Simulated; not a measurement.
# Sr2Ru2Se6, PBE: a self-consistent calculation at fixed positions

Program: an electronic-structure code (development build), plane waves with its own PAW datasets. The cell is a known structure type with other elements put in, at an estimated volume. It was generated, and needn't be a real material.

## Input

Lengths are in Å, energies in eV and positions fractional. Keys for the starting density, mixing and convergence are left out.

```yaml
crystal:
  lattice:
    - [4.674511, 4.674511, 0.0]
    - [4.674511, -4.674511, 0.0]
    - [0.0, 0.0, 4.674511]
  atoms:
    - { symbol: Sr, position: [0.0, 0.0, 0.0] }
    - { symbol: Sr, position: [0.5, 0.5, 0.0] }
    - { symbol: Ru, position: [0.0, 0.5, 0.5], spin: 2.0 }
    - { symbol: Ru, position: [0.5, 0.0, 0.5], spin: -2.0 }
    - { symbol: Se, position: [0.0, 0.5, 0.0] }
    - { symbol: Se, position: [0.5, 0.0, 0.0] }
    - { symbol: Se, position: [0.25, 0.75, 0.5] }
    - { symbol: Se, position: [0.75, 0.25, 0.5] }
    - { symbol: Se, position: [0.25, 0.25, 0.5] }
    - { symbol: Se, position: [0.75, 0.75, 0.5] }
kpoints:
  mp_grid: { grid: [3, 3, 4], shift: [0.0, 0.0, 0.0] }
magnetization:
  spin_polarized: true
  magnetic_field: -3.6
scf:
  occupations: { method: fermi_dirac }
hamiltonian:
  pseudopotentials: { kind: paw }
  xc: pbe
basis:
  ecutwfc: 420
```

## Result

- Free energy: -51663.3441 eV per cell, -5166.3344 eV per atom (its zero depends on the PAW datasets)
- Energy extrapolated to zero smearing: -51663.1487 eV per cell
- Valence electrons: 148
- k-points at the start of the run: 9
- Spin: collinear, with every site's spin moment under 0.01 μB

Electrons near each atom are the smooth valence density's integral over a sphere (radii in Å: Sr 1.40, Ru 1.40, Se 1.40). The spheres may overlap, only waves up to 11 Å⁻¹ are summed, and the values aren't ionic charges.

| Atom | Electrons |
|---|---|
| Sr 1 | 7.95 |
| Sr 2 | 7.95 |
| Ru 3 | 15.74 |
| Ru 4 | 15.74 |
| Se 5 | 15.30 |
| Se 6 | 15.30 |
| Se 7 | 15.30 |
| Se 8 | 15.30 |
| Se 9 | 15.30 |
| Se 10 | 15.30 |

Long-wave Fourier components of the smooth valence density, as its integral over the cell times exp(-iG·r), in electrons:

| h k l | d, Å | Re | Im |
|---|---|---|---|
| 0 0 1 | 4.675 | -38.7 | 0.00 |
| 1 1 0 | 4.675 | -38.7 | 0.00 |
| 1 -1 0 | 4.675 | -38.7 | 0.00 |
| 0 2 0 | 3.305 | 7.93 | 0.00 |
| 1 1 1 | 3.305 | 7.92 | 0.00 |
| 1 1 -1 | 3.305 | 7.92 | 0.00 |
| 1 -1 1 | 3.305 | 7.92 | 0.00 |
| 1 -1 -1 | 3.305 | 7.92 | 0.00 |
| 2 0 0 | 3.305 | 7.93 | 0.00 |
| 0 2 1 | 2.699 | 51.3 | 0.00 |
| 0 2 -1 | 2.699 | 51.3 | 0.00 |
| 2 0 1 | 2.699 | 51.3 | 0.00 |
| 2 0 -1 | 2.699 | 51.3 | 0.00 |
| 0 0 2 | 2.337 | 75.0 | 0.00 |

This state isn't known to be the ground state.
